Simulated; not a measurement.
# SnNi2Co2, revPBE: a self-consistent calculation at fixed positions

Program: an electronic-structure code (development build), plane waves with its own PAW datasets. The cell is a crystal's, with a point defect. It was generated, and needn't be a real material.

## Input

Lengths are in Å, energies in eV and positions fractional. Keys for the starting density, mixing and convergence are left out.

```yaml
crystal:
  lattice:
    - [2.082229, 3.60634, -0.021108]
    - [-2.057625, 3.592135, 0.002459]
    - [-0.029791, -0.013611, 5.176508]
  atoms:
    - { symbol: Sn, position: [0.653914, 0.692527, 0.747985] }
    - { symbol: Ni, position: [0.349503, 0.324487, 0.756842] }
    - { symbol: Ni, position: [0.686328, 0.652342, 0.264265] }
    - { symbol: Co, position: [0.014318, 0.017756, 0.010958] }
    - { symbol: Co, position: [0.006698, 0.008598, 0.489734] }
kpoints:
  mp_grid: { grid: [5, 5, 4], shift: [0.0, 0.5, 0.0] }
magnetization:
  spin_polarized: false
scf:
  occupations: { method: fermi_dirac }
  lower_state_search: "off"
hamiltonian:
  pseudopotentials: { kind: paw }
  xc: revpbe
basis:
  ecutwfc: 420
```

## Result

- Free energy: -27973.3429 eV per cell, -5594.6686 eV per atom (its zero depends on the PAW datasets)
- Energy extrapolated to zero smearing: -27973.1524 eV per cell
- Valence electrons: 84
- k-points at the start of the run: 51
- Spin: not polarised

Electrons near each atom are the smooth valence density's integral over a sphere (radii in Å: Sn 1.40, Ni 1.38, Co 1.39). The spheres may overlap, only waves up to 11 Å⁻¹ are summed, and the values aren't ionic charges.

| Atom | Electrons |
|---|---|
| Sn 1 | 12.72 |
| Ni 2 | 17.84 |
| Ni 3 | 17.41 |
| Co 4 | 16.50 |
| Co 5 | 16.54 |

Long-wave Fourier components of the smooth valence density, as its integral over the cell times exp(-iG·r), in electrons:

| h k l | d, Å | Re | Im |
|---|---|---|---|
| 0 0 1 | 5.176 | -0.91 | 9.34 |
| 1 1 0 | 3.599 | 7.10 | -11.1 |
| 1 0 0 | 3.599 | 7.57 | 7.44 |
| 0 1 0 | 3.578 | 8.80 | 5.27 |
| 1 0 -1 | 2.973 | -16.4 | 6.63 |
| 1 1 -1 | 2.962 | 17.2 | 5.64 |
| 0 1 1 | 2.953 | 15.8 | -5.11 |
| 1 1 1 | 2.948 | -16.7 | -4.96 |
| 1 0 1 | 2.938 | 16.7 | -11.1 |
| 0 1 -1 | 2.933 | -14.9 | 0.44 |
| 0 0 2 | 2.588 | -9.10 | 3.06 |
| 1 0 -2 | 2.114 | 34.6 | -5.64 |
| 1 1 -2 | 2.106 | 32.8 | 2.50 |
| 0 1 2 | 2.104 | 32.0 | -7.45 |

This state isn't known to be the ground state.
